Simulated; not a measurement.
# Ag4Ba2, LDA with spin-orbit coupling: a self-consistent calculation at fixed positions

Program: an electronic-structure code (development build), plane waves with its own PAW datasets. The cell is strained, with displaced atoms. It was generated, and needn't be a real material.

## Input

Lengths are in Å, energies in eV and positions fractional. Keys for the starting density, mixing and convergence are left out.

```yaml
crystal:
  lattice:
    - [-2.500154, 4.029943, 4.240933]
    - [4.962567, -0.064302, 0.039198]
    - [2.395583, 3.987297, -4.26159]
  atoms:
    - { symbol: Ag, position: [0.845672, 0.271689, 0.276504] }
    - { symbol: Ag, position: [0.271103, 0.361006, 0.663719] }
    - { symbol: Ag, position: [0.091035, 0.706177, 0.739347] }
    - { symbol: Ag, position: [0.741628, 0.652214, 0.414844] }
    - { symbol: Ba, position: [0.270595, 0.116276, 0.151318] }
    - { symbol: Ba, position: [0.662946, 0.966464, 0.757509] }
kpoints:
  mp_grid: { grid: [3, 4, 3], shift: [0.5, 0.5, 0.5] }
magnetization:
  noncollinear: true
  spin_orbit: true
scf:
  occupations: { method: fermi_dirac, width: 0.0668 }
hamiltonian:
  pseudopotentials: { kind: paw_fr }
  xc: lda
basis:
  ecutwfc: 420
```

## Result

- Free energy: -41410.4726 eV per cell, -6901.7454 eV per atom (its zero depends on the PAW datasets)
- Energy extrapolated to zero smearing: -41410.4482 eV per cell
- Valence electrons: 96
- k-points at the start of the run: 18
- Spin: spinor wavefunctions, with every site's spin moment under 0.01 μB

Electrons near each atom are the smooth valence density's integral over a sphere (radii in Å: Ag 1.40, Ba 1.40). The spheres may overlap, only waves up to 11 Å⁻¹ are summed, and the values aren't ionic charges.

| Atom | Electrons |
|---|---|
| Ag 1 | 18.07 |
| Ag 2 | 18.12 |
| Ag 3 | 18.10 |
| Ag 4 | 18.11 |
| Ba 5 | 7.36 |
| Ba 6 | 7.38 |

Long-wave Fourier components of the smooth valence density, as the integral over the cell of the density times exp(-iG·r), in electrons:

| h k l | d, Å | Re | Im |
|---|---|---|---|
| 0 0 1 | 5.859 | -22.8 | 7.45 |
| 1 0 0 | 5.831 | 16.0 | 3.97 |
| 0 1 0 | 4.319 | -15.5 | -2.23 |
| 1 0 -1 | 4.270 | -33.6 | -10.6 |
| 1 -1 0 | 4.268 | 2.01 | -2.60 |
| 1 -1 -1 | 4.261 | -9.90 | -2.25 |
| 0 1 1 | 4.170 | -1.42 | -9.21 |
| 1 0 1 | 4.008 | 31.0 | -8.78 |
| 0 1 -1 | 3.043 | 26.3 | -0.22 |
| 1 1 0 | 2.999 | -10.3 | 5.35 |
| 2 -1 -1 | 2.995 | -19.8 | -3.59 |
| 1 -1 1 | 2.975 | -11.8 | 3.14 |
| 1 -1 -2 | 2.968 | 14.5 | -1.37 |
| 2 -1 0 | 2.949 | -17.0 | -12.4 |

This state isn't known to be the ground state.
